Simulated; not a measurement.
# Ca4Au4Pb2, r2SCAN: a self-consistent calculation at fixed positions

Program: an electronic-structure code (development build), plane waves with its own PAW datasets. The cell is strained, with displaced atoms. It was generated, and needn't be a real material.

## Input

Lengths are in Å, energies in eV and positions fractional. Keys for the starting density, mixing and convergence are left out.

```yaml
crystal:
  lattice:
    - [8.076644, -0.0016, -0.017283]
    - [-0.0016, 8.064224, -0.022171]
    - [-0.008225, -0.010551, 3.917983]
  atoms:
    - { symbol: Ca, position: [0.169785, 0.677945, 0.51706] }
    - { symbol: Ca, position: [0.326966, 0.170074, 0.533593] }
    - { symbol: Ca, position: [0.836729, 0.342149, 0.504927] }
    - { symbol: Ca, position: [0.683196, 0.825015, 0.52168] }
    - { symbol: Au, position: [0.614998, 0.117684, 0.002556] }
    - { symbol: Au, position: [0.902516, 0.607619, 0.007346] }
    - { symbol: Au, position: [0.363555, 0.885638, 0.972153] }
    - { symbol: Au, position: [0.115974, 0.365841, 0.982813] }
    - { symbol: Pb, position: [0.003838, 0.981034, 0.973202] }
    - { symbol: Pb, position: [0.508445, 0.507714, 0.982726] }
kpoints:
  mp_grid: { grid: [3, 3, 5], shift: [0.5, 0.0, 0.0] }
magnetization:
  spin_polarized: false
scf:
  occupations: { method: fermi_dirac }
  lower_state_search: "off"
hamiltonian:
  pseudopotentials: { kind: paw }
  xc: r2scan
basis:
  ecutwfc: 500
```

## Result

- Free energy: -83789.3983 eV per cell, -8378.9398 eV per atom (its zero depends on the PAW datasets)
- Energy extrapolated to zero smearing: -83789.2962 eV per cell
- Valence electrons: 144
- k-points at the start of the run: 23
- Spin: not polarised

Electrons near each atom are the smooth valence density's integral over a sphere (radii in Å: Ca 1.40, Au 1.40, Pb 1.40). The spheres may overlap, only waves up to 11 Å⁻¹ are summed, and the values aren't ionic charges.

| Atom | Electrons |
|---|---|
| Ca 1 | 8.46 |
| Ca 2 | 8.45 |
| Ca 3 | 8.44 |
| Ca 4 | 8.39 |
| Au 5 | 17.88 |
| Au 6 | 17.99 |
| Au 7 | 17.92 |
| Au 8 | 17.95 |
| Pb 9 | 12.04 |
| Pb 10 | 12.00 |

Long-wave Fourier components of the smooth valence density, as its integral over the cell times exp(-iG·r), in electrons:

| h k l | d, Å | Re | Im |
|---|---|---|---|
| 1 0 0 | 8.077 | 4.00 | -2.87 |
| 0 1 0 | 8.064 | 0.30 | 0.39 |
| 1 -1 0 | 5.708 | -21.2 | -4.77 |
| 1 1 0 | 5.705 | -19.7 | -1.42 |
| 2 0 0 | 4.038 | 10.2 | -1.47 |
| 0 2 0 | 4.032 | 9.00 | 2.16 |
| 0 0 1 | 3.918 | 48.7 | 9.08 |
| 2 -1 0 | 3.611 | 11.9 | -0.24 |
| 2 1 0 | 3.610 | -22.7 | -1.12 |
| 1 -2 0 | 3.608 | -17.9 | -1.17 |
| 1 2 0 | 3.607 | 15.6 | 7.88 |
| 0 1 -1 | 3.532 | 1.29 | -3.27 |
| 1 0 -1 | 3.531 | -2.84 | -1.35 |
| 1 0 1 | 3.519 | 5.24 | -2.97 |

This state isn't known to be the ground state.
